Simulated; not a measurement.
# La2Au2Ge2, r2SCAN: a self-consistent calculation at fixed positions

Program: an electronic-structure code (development build), plane waves with its own PAW datasets. The cell is disordered. It was generated, and needn't be a real material.

## Input

Lengths are in Å, energies in eV and positions fractional. Keys for the starting density, mixing and convergence are left out.

```yaml
crystal:
  lattice:
    - [5.974559, 0.499656, 0.879799]
    - [0.885408, 5.546765, -0.586848]
    - [0.33172, 0.108504, 4.883546]
  atoms:
    - { symbol: La, position: [0.947541, 0.09825, 0.482986] }
    - { symbol: La, position: [0.340681, 0.215585, 0.881651] }
    - { symbol: Au, position: [0.965064, 0.617176, 0.745122] }
    - { symbol: Au, position: [0.350577, 0.617491, 0.335781] }
    - { symbol: Ge, position: [0.541392, 0.979578, 0.303548] }
    - { symbol: Ge, position: [0.807835, 0.586372, 0.289364] }
kpoints:
  mp_grid: { grid: [3, 4, 4], shift: [0.5, 0.0, 0.5] }
magnetization:
  spin_polarized: false
scf:
  occupations: { method: gaussian, width: 0.1063 }
  lower_state_search: "off"
hamiltonian:
  pseudopotentials: { kind: paw }
  xc: r2scan
basis:
  ecutwfc: 500
```

## Result

- Free energy: -47463.5286 eV per cell, -7910.5881 eV per atom (its zero depends on the PAW datasets)
- Energy extrapolated to zero smearing: -47463.5128 eV per cell
- Valence electrons: 88
- k-points at the start of the run: 24
- Spin: not polarised

Electrons near each atom are the smooth valence density's integral over a sphere (radii in Å: La 1.40, Au 1.40, Ge 1.40). The spheres may overlap, only waves up to 11 Å⁻¹ are summed, and the values aren't ionic charges.

| Atom | Electrons |
|---|---|
| La 1 | 8.24 |
| La 2 | 8.24 |
| Au 3 | 17.95 |
| Au 4 | 17.91 |
| Ge 5 | 13.19 |
| Ge 6 | 13.02 |

Long-wave Fourier components of the smooth valence density, as the integral over the cell of the density times exp(-iG·r), in electrons:

| h k l | d, Å | Re | Im |
|---|---|---|---|
| 1 0 0 | 5.744 | 1.93 | 0.96 |
| 0 1 0 | 5.466 | -14.5 | 17.8 |
| 0 0 1 | 4.746 | -17.1 | -16.6 |
| 1 1 0 | 4.547 | -19.0 | 5.40 |
| 1 0 1 | 4.173 | 1.83 | 22.0 |
| 0 1 -1 | 3.827 | -8.05 | -5.29 |
| 1 -1 0 | 3.554 | -10.7 | -3.48 |
| 1 1 1 | 3.429 | -19.1 | -6.10 |
| 0 1 1 | 3.382 | 8.72 | -9.36 |
| 1 0 -1 | 3.297 | -3.29 | -24.9 |
| 1 -1 1 | 3.215 | 20.4 | -7.71 |
| 1 1 -1 | 3.155 | 2.04 | 9.21 |
| 2 0 0 | 2.872 | 9.30 | 22.7 |
| 2 1 0 | 2.841 | 2.74 | -17.1 |

This state isn't known to be the ground state.
